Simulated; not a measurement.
# Nd2Cu2O2S2, r2SCAN +U: a self-consistent calculation at fixed positions

Program: an electronic-structure code (development build), plane waves with its own PAW datasets. The cell is strained, with displaced atoms. It was generated, and needn't be a real material.

## Input

Lengths are in Å, energies in eV and positions fractional. Keys for the starting density, mixing and convergence are left out.

```yaml
crystal:
  lattice:
    - [3.852433, -0.008373, 0.006693]
    - [-0.008373, 3.88176, -0.005839]
    - [0.014392, -0.012556, 8.307284]
  atoms:
    - { symbol: Nd, position: [0.267541, 0.268479, 0.153103], spin: 3.0 }
    - { symbol: Nd, position: [0.735571, 0.731453, 0.848822], spin: -3.0 }
    - { symbol: Cu, position: [0.23602, 0.781634, 0.496982], spin: 1.0 }
    - { symbol: Cu, position: [0.750717, 0.221191, 0.504273], spin: -1.0 }
    - { symbol: O, position: [0.246569, 0.737695, 0.012834] }
    - { symbol: O, position: [0.728889, 0.230167, 0.991215] }
    - { symbol: S, position: [0.252787, 0.268206, 0.682371] }
    - { symbol: S, position: [0.736241, 0.719302, 0.328914] }
kpoints:
  mp_grid: { grid: [5, 5, 2], shift: [0.5, 0.0, 0.5] }
magnetization:
  spin_polarized: true
scf:
  occupations: { method: fermi_dirac }
hamiltonian:
  pseudopotentials: { kind: paw }
  xc: r2scan
  hubbard:
    projectors: atomic
    sites:
      - { species: Cu, l: d, u_eff: 1.45 }
      - { species: Nd, l: f, u_eff: 7.48 }
basis:
  ecutwfc: 500
```

## Result

- Free energy: -30912.0068 eV per cell, -3864.0008 eV per atom (its zero depends on the PAW datasets)
- Energy extrapolated to zero smearing: -30912.0068 eV per cell
- Valence electrons: 90
- k-points at the start of the run: 25
- Spin: collinear
- Total spin moment of the cell: about 0.0 μB

Electrons near each atom are the smooth valence density's integral over a sphere (radii in Å: Nd 1.40, Cu 1.40, O 0.95, S 1.32). The spheres may overlap, only waves up to 11 Å⁻¹ are summed, and the values aren't ionic charges. The spin moments are the program's own, from other spheres that don't overlap.

| Atom | Electrons | Spin moment, μB |
|---|---|---|
| Nd 1 | 11.55 | 2.85 |
| Nd 2 | 11.50 | -2.88 |
| Cu 3 | 18.67 | 0.00 |
| Cu 4 | 18.67 | 0.00 |
| O 5 | 5.80 | 0.00 |
| O 6 | 5.80 | 0.00 |
| S 7 | 5.50 | 0.01 |
| S 8 | 5.52 | -0.01 |

Long-wave Fourier components of the smooth valence density, as its integral over the cell times exp(-iG·r), in electrons:

| h k l | d, Å | Re | Im |
|---|---|---|---|
| 0 0 1 | 8.307 | -15.3 | 0.08 |
| 0 0 2 | 4.154 | 32.5 | -0.12 |
| 0 1 0 | 3.882 | 3.20 | -0.09 |
| 1 0 0 | 3.852 | -1.18 | 0.01 |
| 0 1 -1 | 3.521 | -0.95 | -0.35 |
| 0 1 1 | 3.513 | -11.5 | 0.25 |
| 1 0 1 | 3.499 | -10.7 | 0.05 |
| 1 0 -1 | 3.490 | 5.27 | -0.47 |
| 0 1 -2 | 2.840 | 21.7 | 0.48 |
| 0 1 2 | 2.832 | -8.60 | 0.26 |
| 1 0 2 | 2.829 | -13.6 | 0.37 |
| 1 0 -2 | 2.820 | 16.3 | 0.52 |
| 0 0 3 | 2.769 | -26.4 | -0.28 |
| 1 -1 0 | 2.740 | -19.8 | -1.31 |

This state isn't known to be the ground state. An open f shell has many self-consistent states, and a run often ends in a higher one.
